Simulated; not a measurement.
# Gd4Rb2Cu2S8, r2SCAN: a self-consistent calculation at fixed positions

Program: an electronic-structure code (development build), plane waves with its own PAW datasets. The cell is a slab in vacuum. It was generated, and needn't be a real material.

## Input

Lengths are in Å, energies in eV and positions fractional. Keys for the starting density, mixing and convergence are left out.

```yaml
crystal:
  lattice:
    - [4.092453, 0.0, 0.0]
    - [0.005953, -14.064112, 0.0]
    - [0.0, 0.0, 14.79585]
  atoms:
    - { symbol: Gd, position: [0.620352, 0.935896, 0.261434] }
    - { symbol: Gd, position: [0.641731, 0.437521, 0.016001] }
    - { symbol: Gd, position: [0.652808, 0.066363, 0.017374] }
    - { symbol: Gd, position: [0.634866, 0.573801, 0.257761] }
    - { symbol: Rb, position: [0.130016, 0.754807, 0.037269] }
    - { symbol: Rb, position: [0.127656, 0.261889, 0.248527] }
    - { symbol: Cu, position: [0.134105, 0.751302, 0.294281] }
    - { symbol: Cu, position: [0.631161, 0.247873, 0.442981] }
    - { symbol: S, position: [0.638919, 0.752094, 0.198352] }
    - { symbol: S, position: [0.644894, 0.246163, 0.057092] }
    - { symbol: S, position: [0.634362, 0.398646, 0.365603] }
    - { symbol: S, position: [0.109022, 0.889912, 0.388355] }
    - { symbol: S, position: [0.111626, 0.6111, 0.384278] }
    - { symbol: S, position: [0.594619, 0.110703, 0.367334] }
    - { symbol: S, position: [0.097541, 0.988893, 0.140969] }
    - { symbol: S, position: [0.165117, 0.503099, 0.144107] }
kpoints:
  mp_grid: { grid: [5, 2, 1], shift: [0.0, 0.5, 0.0] }
magnetization:
  spin_polarized: false
scf:
  occupations: { method: gaussian, width: 0.058 }
  lower_state_search: standard
hamiltonian:
  pseudopotentials: { kind: paw }
  xc: r2scan
basis:
  ecutwfc: 500
```

## Result

- Free energy: -64433.7630 eV per cell, -4027.1102 eV per atom (its zero depends on the PAW datasets)
- Energy extrapolated to zero smearing: -64433.7480 eV per cell
- Valence electrons: 176
- k-points at the start of the run: 5
- Spin: not polarised

Electrons near each atom are the smooth valence density's integral over a sphere (radii in Å: Gd 1.40, Rb 1.40, Cu 1.40, S 1.32). The spheres may overlap, only waves up to 11 Å⁻¹ are summed, and the values aren't ionic charges.

| Atom | Electrons |
|---|---|
| Gd 1 | 15.74 |
| Gd 2 | 15.79 |
| Gd 3 | 15.83 |
| Gd 4 | 15.78 |
| Rb 5 | 7.47 |
| Rb 6 | 7.47 |
| Cu 7 | 18.46 |
| Cu 8 | 18.23 |
| S 9 | 5.45 |
| S 10 | 5.32 |
| S 11 | 5.11 |
| S 12 | 5.16 |
| S 13 | 5.17 |
| S 14 | 5.16 |
| S 15 | 5.34 |
| S 16 | 5.33 |

Long-wave Fourier components of the smooth valence density, as its integral over the cell times exp(-iG·r), in electrons:

| h k l | d, Å | Re | Im |
|---|---|---|---|
| 0 0 1 | 14.796 | 15.9 | -107 |
| 0 1 0 | 14.064 | 0.33 | 1.62 |
| 0 1 1 | 10.194 | 20.7 | 1.82 |
| 0 1 -1 | 10.194 | -21.3 | 1.78 |
| 0 0 2 | 7.398 | -4.99 | 18.4 |
| 0 2 0 | 7.032 | -4.33 | -0.15 |
| 0 1 2 | 6.547 | 2.33 | -45.8 |
| 0 1 -2 | 6.547 | -0.59 | -46.4 |
| 0 2 1 | 6.351 | 31.0 | 5.94 |
| 0 2 -1 | 6.351 | 30.6 | -5.36 |
| 0 2 2 | 5.097 | 1.83 | -19.2 |
| 0 2 -2 | 5.097 | 1.29 | 17.9 |
| 0 0 3 | 4.932 | 43.8 | -1.17 |
| 0 3 0 | 4.688 | -0.04 | 1.59 |

This state isn't known to be the ground state.
